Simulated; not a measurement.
# Zr4Cu4O4H4, PBE: a self-consistent calculation at fixed positions

Program: an electronic-structure code (development build), plane waves with its own PAW datasets. The cell is a known structure type with other elements put in, at an estimated volume. It was generated, and needn't be a real material.

## Input

Lengths are in Å, energies in eV and positions fractional. Keys for the starting density, mixing and convergence are left out.

```yaml
crystal:
  lattice:
    - [5.59704173, 0.0, 0.0]
    - [0.0, 6.73207676, 0.0]
    - [-2.08467389, 0.0, 4.93512146]
  atoms:
    - { symbol: Zr, position: [0.3721, 0.38357, 0.7381] }
    - { symbol: Zr, position: [0.1279, 0.88357, 0.2619] }
    - { symbol: Zr, position: [0.6279, 0.61643, 0.2619] }
    - { symbol: Zr, position: [0.8721, 0.11643, 0.7381] }
    - { symbol: Cu, position: [0.25725, 0.1225, 0.99112], spin: 1.0 }
    - { symbol: Cu, position: [0.24275, 0.6225, 0.00888], spin: 1.0 }
    - { symbol: Cu, position: [0.74275, 0.8775, 0.00888], spin: 1.0 }
    - { symbol: Cu, position: [0.75725, 0.3775, 0.99112], spin: 1.0 }
    - { symbol: O, position: [0.1611, 0.36452, 0.1783] }
    - { symbol: O, position: [0.3389, 0.86452, 0.8217] }
    - { symbol: O, position: [0.8389, 0.63548, 0.8217] }
    - { symbol: O, position: [0.6611, 0.13548, 0.1783] }
    - { symbol: H, position: [0.208722, 0.370302, 0.383113] }
    - { symbol: H, position: [0.291278, 0.870302, 0.616887] }
    - { symbol: H, position: [0.791278, 0.629698, 0.616887] }
    - { symbol: H, position: [0.708722, 0.129698, 0.383113] }
kpoints:
  mp_grid: { grid: [4, 3, 4], shift: [0.0, 0.5, 0.5] }
magnetization:
  spin_polarized: true
scf:
  occupations: { method: fermi_dirac }
hamiltonian:
  pseudopotentials: { kind: paw }
  xc: pbe
basis:
  ecutwfc: 420
```

## Result

- Free energy: -45545.7214 eV per cell, -2846.6076 eV per atom (its zero depends on the PAW datasets)
- Energy extrapolated to zero smearing: -45545.5551 eV per cell
- Valence electrons: 152
- k-points at the start of the run: 16
- Spin: collinear, with every site's spin moment under 0.01 μB

Electrons near each atom are the smooth valence density's integral over a sphere (radii in Å: Zr 1.40, Cu 1.40, O 0.95, H 0.66). The spheres may overlap, only waves up to 11 Å⁻¹ are summed, and the values aren't ionic charges.

| Atom | Electrons |
|---|---|
| Zr 1 | 10.70 |
| Zr 2 | 10.70 |
| Zr 3 | 10.70 |
| Zr 4 | 10.70 |
| Cu 5 | 19.59 |
| Cu 6 | 19.59 |
| Cu 7 | 19.59 |
| Cu 8 | 19.59 |
| O 9 | 5.76 |
| O 10 | 5.76 |
| O 11 | 5.76 |
| O 12 | 5.76 |
| H 13 | 1.01 |
| H 14 | 1.01 |
| H 15 | 1.01 |
| H 16 | 1.01 |

Long-wave Fourier components of the smooth valence density, as its integral over the cell times exp(-iG·r), in electrons:

| h k l | d, Å | Re | Im |
|---|---|---|---|
| 0 0 1 | 4.935 | 72.3 | 0.00 |
| 1 1 0 | 4.093 | 6.95 | 0.00 |
| 1 -1 0 | 4.093 | 6.95 | 0.00 |
| 0 1 1 | 3.980 | 8.56 | 0.00 |
| 0 1 -1 | 3.980 | -8.56 | 0.00 |
| 1 1 -1 | 3.776 | -3.37 | 0.00 |
| 1 -1 -1 | 3.776 | -3.37 | 0.00 |
| 0 2 0 | 3.366 | 2.13 | 0.00 |
| 1 2 0 | 2.819 | -24.3 | 0.00 |
| 1 -2 0 | 2.819 | 24.3 | 0.00 |
| 0 2 1 | 2.781 | 1.01 | 0.00 |
| 0 2 -1 | 2.781 | 1.01 | 0.00 |
| 2 0 -1 | 2.770 | -21.5 | 0.00 |
| 1 1 1 | 2.760 | -4.25 | 0.00 |

This state isn't known to be the ground state.
